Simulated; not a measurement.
# BiCdN3O6, PBE: a self-consistent calculation at fixed positions

Program: an electronic-structure code (development build), plane waves with its own PAW datasets. The cell is a known structure type with other elements put in, then strained and with its atoms displaced. It was generated, and needn't be a real material.

## Input

Lengths are in Å, energies in eV and positions fractional. Keys for the starting density, mixing and convergence are left out.

```yaml
crystal:
  lattice:
    - [5.410949, 0.025228, -0.231577]
    - [0.025228, 5.546511, 0.012582]
    - [-0.231577, 0.012582, 5.109425]
  atoms:
    - { symbol: Bi, position: [0.991566, 0.999287, 0.001215] }
    - { symbol: Cd, position: [0.501108, 0.49742, 0.512775] }
    - { symbol: "N", position: [0.998387, 0.495718, 0.507093] }
    - { symbol: "N", position: [0.500617, 0.003525, 0.495363] }
    - { symbol: "N", position: [0.494123, 0.497624, 0.000963] }
    - { symbol: O, position: [0.001982, 0.246227, 0.495683] }
    - { symbol: O, position: [0.996702, 0.759706, 0.500161] }
    - { symbol: O, position: [0.500417, 0.008316, 0.2496] }
    - { symbol: O, position: [0.501738, 0.000487, 0.774179] }
    - { symbol: O, position: [0.242929, 0.499207, 0.003019] }
    - { symbol: O, position: [0.751058, 0.499916, 0.001262] }
kpoints:
  mp_grid: { grid: [4, 3, 4], shift: [0.5, 0.5, 0.5] }
magnetization:
  spin_polarized: false
scf:
  occupations: { method: fermi_dirac }
  lower_state_search: "off"
hamiltonian:
  pseudopotentials: { kind: paw }
  xc: pbe
basis:
  ecutwfc: 420
```

## Result

- Free energy: -25182.1410 eV per cell, -2289.2855 eV per atom (its zero depends on the PAW datasets)
- Energy extrapolated to zero smearing: -25181.9331 eV per cell
- Valence electrons: 86
- k-points at the start of the run: 24
- Spin: not polarised

Electrons near each atom are the smooth valence density's integral over a sphere (radii in Å: Bi 1.40, Cd 1.40, N 1.02, O 0.95). The spheres may overlap, only waves up to 11 Å⁻¹ are summed, and the values aren't ionic charges.

| Atom | Electrons |
|---|---|
| Bi 1 | 12.45 |
| Cd 2 | 18.56 |
| N 3 | 5.05 |
| N 4 | 5.47 |
| N 5 | 5.26 |
| O 6 | 5.60 |
| O 7 | 5.50 |
| O 8 | 5.81 |
| O 9 | 5.52 |
| O 10 | 5.62 |
| O 11 | 5.58 |

Long-wave Fourier components of the smooth valence density, as its integral over the cell times exp(-iG·r), in electrons:

| h k l | d, Å | Re | Im |
|---|---|---|---|
| 0 1 0 | 5.546 | -9.47 | -0.82 |
| 1 0 0 | 5.395 | -9.43 | 0.77 |
| 0 0 1 | 5.095 | -8.91 | 1.04 |
| 1 1 0 | 3.886 | 11.6 | 1.19 |
| 1 0 -1 | 3.878 | 11.1 | 1.34 |
| 1 -1 0 | 3.849 | 12.0 | -0.05 |
| 0 1 1 | 3.762 | 11.4 | -1.10 |
| 0 1 -1 | 3.742 | 12.0 | 1.82 |
| 1 0 1 | 3.551 | 10.2 | -0.90 |
| 1 1 -1 | 3.183 | 2.81 | -0.42 |
| 1 -1 -1 | 3.174 | 2.72 | -0.17 |
| 1 1 1 | 3.005 | 2.68 | 1.48 |
| 1 -1 1 | 2.977 | 2.23 | 1.70 |
| 0 2 0 | 2.773 | 36.6 | 0.49 |

This state isn't known to be the ground state.
